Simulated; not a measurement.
# ZrHf, r2SCAN: a self-consistent calculation at fixed positions

Program: an electronic-structure code (development build), plane waves with its own PAW datasets. The system is an isolated atom, molecule or cluster in a periodic box.

## Input

Lengths are in Å, energies in eV and positions fractional. Keys for the starting density, mixing and convergence are left out.

```yaml
crystal:
  lattice:
    - [11.789398, 0.0, 0.0]
    - [0.0, 10.417148, 0.0]
    - [0.0, 0.0, 12.092572]
  atoms:
    - { symbol: Zr, position: [0.59191523, 0.46849182, 0.399597937], spin: 2.0 }
    - { symbol: Hf, position: [0.40808477, 0.53150818, 0.600402063], spin: 2.0 }
kpoints:
  mp_grid: { grid: [1, 1, 1], shift: [0.0, 0.0, 0.0] }
magnetization:
  spin_polarized: true
scf:
  occupations: { method: fermi_dirac }
hamiltonian:
  pseudopotentials: { kind: paw }
  xc: r2scan
basis:
  ecutwfc: 500
```

## Result

- Free energy: -19917.5558 eV per cell, -9958.7779 eV per atom (its zero depends on the PAW datasets)
- Energy extrapolated to zero smearing: -19917.5525 eV per cell
- Valence electrons: 38
- k-points at the start of the run: 1
- Spin: collinear
- Total spin moment of the cell: about 6.0 μB

Electrons near each atom are the smooth valence density's integral over a sphere (radii in Å: Zr 1.40, Hf 1.40). The spheres may overlap, only waves up to 11 Å⁻¹ are summed, and the values aren't ionic charges. The spin moments are the program's own, from other spheres that don't overlap.

| Atom | Electrons | Spin moment, μB |
|---|---|---|
| Zr 1 | 9.92 | 2.20 |
| Hf 2 | 23.69 | 1.51 |

Long-wave Fourier components of the smooth valence density, as its integral over the cell times exp(-iG·r), in electrons:

| h k l | d, Å | Re | Im |
|---|---|---|---|
| 0 0 1 | 12.093 | -29.6 | 8.21 |
| 1 0 0 | 11.789 | -30.6 | -7.59 |
| 0 1 0 | 10.417 | -35.3 | 2.73 |
| 1 0 1 | 8.441 | 35.0 | -0.73 |
| 1 0 -1 | 8.441 | 12.7 | 12.8 |
| 0 1 1 | 7.893 | 23.6 | -10.0 |
| 0 1 -1 | 7.893 | 31.5 | 5.73 |
| 1 1 0 | 7.806 | 32.2 | 5.05 |
| 1 -1 0 | 7.806 | 24.8 | 9.54 |
| 1 1 1 | 6.559 | -32.3 | 3.34 |
| 1 1 -1 | 6.559 | -17.9 | -11.4 |
| 1 -1 1 | 6.559 | -33.0 | -1.94 |
| 1 -1 -1 | 6.559 | -5.81 | -13.2 |
| 0 0 2 | 6.046 | 10.2 | -12.7 |

This state isn't known to be the ground state.
